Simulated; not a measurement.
# Pb2Ti2O6, r2SCAN: a self-consistent calculation at fixed positions

Program: an electronic-structure code (development build), plane waves with its own PAW datasets. The cell matches entry 2107530 of the Crystallography Open Database, at 1.042 times its volume per atom.

## Input

Lengths are in Å, energies in eV and positions fractional. Keys for the starting density, mixing and convergence are left out.

```yaml
crystal:
  lattice:
    - [4.01881657, 4.01881657, 0.0]
    - [0.0, 4.01881657, 4.01881657]
    - [4.01881657, 0.0, 4.01881657]
  atoms:
    - { symbol: Pb, position: [0.0, 0.0, 0.0] }
    - { symbol: Pb, position: [0.5, 0.5, 0.5] }
    - { symbol: Ti, position: [0.25, 0.25, 0.25] }
    - { symbol: Ti, position: [0.75, 0.75, 0.75] }
    - { symbol: O, position: [0.0, 0.5, 0.0] }
    - { symbol: O, position: [0.5, 0.0, 0.5] }
    - { symbol: O, position: [0.0, 0.0, 0.5] }
    - { symbol: O, position: [0.5, 0.5, 0.0] }
    - { symbol: O, position: [0.0, 0.5, 0.5] }
    - { symbol: O, position: [0.5, 0.0, 0.0] }
kpoints:
  mp_grid: { grid: [4, 4, 4], shift: [0.0, 0.0, 0.0] }
magnetization:
  spin_polarized: true
scf:
  occupations: { method: fermi_dirac }
hamiltonian:
  pseudopotentials: { kind: paw }
  xc: r2scan
basis:
  ecutwfc: 500
```

## Result

- Free energy: -32271.2441 eV per cell, -3227.1244 eV per atom (its zero depends on the PAW datasets)
- Energy extrapolated to zero smearing: -32271.2441 eV per cell
- Valence electrons: 88
- k-points at the start of the run: 8
- Spin: collinear, with every site's spin moment under 0.01 μB

Electrons near each atom are the smooth valence density's integral over a sphere (radii in Å: Pb 1.40, Ti 1.40, O 0.95). The spheres may overlap, only waves up to 11 Å⁻¹ are summed, and the values aren't ionic charges.

| Atom | Electrons |
|---|---|
| Pb 1 | 11.74 |
| Pb 2 | 11.74 |
| Ti 3 | 11.52 |
| Ti 4 | 11.52 |
| O 5 | 5.69 |
| O 6 | 5.69 |
| O 7 | 5.69 |
| O 8 | 5.69 |
| O 9 | 5.69 |
| O 10 | 5.69 |

Long-wave Fourier components of the smooth valence density, as its integral over the cell times exp(-iG·r), in electrons:

| h k l | d, Å | Re | Im |
|---|---|---|---|
| 0 1 1 | 4.019 | -8.70 | 0.00 |
| 1 0 1 | 4.019 | -8.70 | 0.00 |
| 1 1 0 | 4.019 | -8.70 | 0.00 |
| 0 1 -1 | 2.842 | 18.9 | 0.00 |
| 1 0 -1 | 2.842 | 18.9 | 0.00 |
| 1 1 2 | 2.842 | 18.9 | 0.00 |
| 1 2 1 | 2.842 | 18.9 | 0.00 |
| 1 -1 0 | 2.842 | 18.9 | 0.00 |
| 2 1 1 | 2.842 | 18.9 | 0.00 |
| 0 0 2 | 2.320 | 21.6 | 0.00 |
| 0 2 0 | 2.320 | 21.6 | 0.00 |
| 2 0 0 | 2.320 | 21.6 | 0.00 |
| 2 2 2 | 2.320 | 21.6 | 0.00 |
| 0 2 2 | 2.009 | 36.6 | 0.00 |

This state isn't known to be the ground state.
